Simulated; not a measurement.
# SmFe3, PBE +U: a self-consistent calculation at fixed positions

Program: an electronic-structure code (development build), plane waves with its own PAW datasets. The cell is a known structure type with other elements put in, at an estimated volume. It was generated, and needn't be a real material.

## Input

Lengths are in Å, energies in eV and positions fractional. Keys for the starting density, mixing and convergence are left out.

```yaml
crystal:
  lattice:
    - [3.996506, 0.0, 0.0]
    - [0.0, 3.996506, 0.0]
    - [0.0, 0.0, 3.996506]
  atoms:
    - { symbol: Sm, position: [0.0, 0.0, 0.0], spin: -5.0 }
    - { symbol: Fe, position: [0.0, 0.5, 0.5], spin: -4.0 }
    - { symbol: Fe, position: [0.5, 0.0, 0.5], spin: 4.0 }
    - { symbol: Fe, position: [0.5, 0.5, 0.0], spin: 4.0 }
kpoints:
  mp_grid: { grid: [5, 5, 5], shift: [0.5, 0.5, 0.5] }
magnetization:
  spin_polarized: true
  magnetic_field: -36.75
scf:
  occupations: { method: gaussian, width: 0.0987 }
hamiltonian:
  pseudopotentials: { kind: paw }
  xc: pbe
  hubbard:
    projectors: all-electron-ortho-atomic
    sites:
      - { species: Fe, l: d, u_eff: 1.56 }
      - { species: Sm, l: f, u_eff: 3.84 }
basis:
  ecutwfc: 420
```

## Result

- Free energy: -21679.9527 eV per cell, -5419.9882 eV per atom (its zero depends on the PAW datasets)
- Energy extrapolated to zero smearing: -21679.9433 eV per cell
- Valence electrons: 64
- k-points at the start of the run: 63 (the crystal's symmetry wasn't imposed)
- Spin: collinear
- Total spin moment of the cell: about -1.8 μB

Electrons near each atom are the smooth valence density's integral over a sphere (radii in Å: Sm 1.40, Fe 1.40). The spheres may overlap, only waves up to 11 Å⁻¹ are summed, and the values aren't ionic charges. The spin moments are the program's own, from other spheres that don't overlap.

| Atom | Electrons | Spin moment, μB |
|---|---|---|
| Sm 1 | 14.08 | 5.52 |
| Fe 2 | 15.46 | -2.65 |
| Fe 3 | 15.48 | -2.55 |
| Fe 4 | 15.46 | -2.65 |

Long-wave Fourier components of the smooth valence density, as its integral over the cell times exp(-iG·r), in electrons:

| h k l | d, Å | Re | Im |
|---|---|---|---|
| 0 0 1 | 3.997 | -2.08 | 0.00 |
| 0 1 0 | 3.997 | -2.03 | 0.00 |
| 1 0 0 | 3.997 | -2.08 | 0.00 |
| 0 1 1 | 2.826 | -2.84 | 0.00 |
| 0 1 -1 | 2.826 | -2.83 | 0.00 |
| 1 0 1 | 2.826 | -2.83 | 0.00 |
| 1 0 -1 | 2.826 | -2.82 | 0.00 |
| 1 1 0 | 2.826 | -2.83 | 0.00 |
| 1 -1 0 | 2.826 | -2.84 | 0.00 |
| 1 1 1 | 2.307 | 34.9 | 0.00 |
| 1 1 -1 | 2.307 | 34.9 | 0.00 |
| 1 -1 1 | 2.307 | 34.9 | 0.00 |
| 1 -1 -1 | 2.307 | 34.9 | 0.00 |
| 0 0 2 | 1.998 | 30.1 | 0.00 |

A later search on this cell and these settings reached a lower state, so the state above isn't the ground state. An open f shell has many self-consistent states, and a run often ends in a higher one.
